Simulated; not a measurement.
# F6ReK2, LDA: a self-consistent calculation at fixed positions

Program: an electronic-structure code (development build), plane waves with its own PAW datasets. The cell is strained, with displaced atoms. It was generated, and needn't be a real material.

## Input

Lengths are in Å, energies in eV and positions fractional. Keys for the starting density, mixing and convergence are left out.

```yaml
crystal:
  lattice:
    - [2.913147, 5.064407, 0.026261]
    - [-2.976399, 5.100926, -0.02056]
    - [0.036722, 0.002582, 4.586523]
  atoms:
    - { symbol: F, position: [0.152029, 0.689796, 0.783135] }
    - { symbol: F, position: [0.171138, 0.160229, 0.778986] }
    - { symbol: F, position: [0.674345, 0.162128, 0.767189] }
    - { symbol: F, position: [0.831867, 0.338256, 0.224719] }
    - { symbol: F, position: [0.351778, 0.835234, 0.218162] }
    - { symbol: F, position: [0.826644, 0.838827, 0.218932] }
    - { symbol: Re, position: [0.010878, 0.982815, 0.992419] }
    - { symbol: K, position: [0.342987, 0.326704, 0.29466] }
    - { symbol: K, position: [0.67131, 0.663918, 0.710954] }
kpoints:
  mp_grid: { grid: [4, 4, 4], shift: [0.5, 0.5, 0.5] }
magnetization:
  spin_polarized: false
scf:
  occupations: { method: gaussian, width: 0.0126 }
  lower_state_search: "off"
hamiltonian:
  pseudopotentials: { kind: paw }
  xc: lda
basis:
  ecutwfc: 420
```

## Result

- Free energy: -18366.4639 eV per cell, -2040.7182 eV per atom (its zero depends on the PAW datasets)
- Energy extrapolated to zero smearing: -18366.4625 eV per cell
- Valence electrons: 75
- k-points at the start of the run: 32
- Spin: not polarised

Electrons near each atom are the smooth valence density's integral over a sphere (radii in Å: F 0.96, Re 1.40, K 1.40). The spheres may overlap, only waves up to 11 Å⁻¹ are summed, and the values aren't ionic charges.

| Atom | Electrons |
|---|---|
| F 1 | 6.80 |
| F 2 | 6.68 |
| F 3 | 6.67 |
| F 4 | 6.65 |
| F 5 | 6.67 |
| F 6 | 6.69 |
| Re 7 | 14.30 |
| K 8 | 7.80 |
| K 9 | 7.81 |

Long-wave Fourier components of the smooth valence density, as the integral over the cell of the density times exp(-iG·r), in electrons:

| h k l | d, Å | Re | Im |
|---|---|---|---|
| 0 1 0 | 5.123 | 12.6 | 1.55 |
| 1 1 0 | 5.082 | 10.7 | -0.29 |
| 1 0 0 | 5.068 | 10.5 | 0.59 |
| 0 0 1 | 4.586 | 14.2 | 0.53 |
| 0 1 -1 | 3.440 | 11.7 | 0.81 |
| 1 0 1 | 3.425 | 12.4 | 1.08 |
| 1 1 1 | 3.407 | 10.5 | 1.33 |
| 1 1 -1 | 3.403 | 11.9 | -1.54 |
| 0 1 1 | 3.395 | 11.4 | 3.30 |
| 1 0 -1 | 3.377 | 10.8 | -3.05 |
| 1 2 0 | 2.953 | 7.08 | 1.84 |
| 1 -1 0 | 2.944 | 7.05 | -2.62 |
| 2 1 0 | 2.921 | 7.07 | 0.81 |
| 0 2 0 | 2.562 | -12.5 | 2.18 |

This state isn't known to be the ground state.
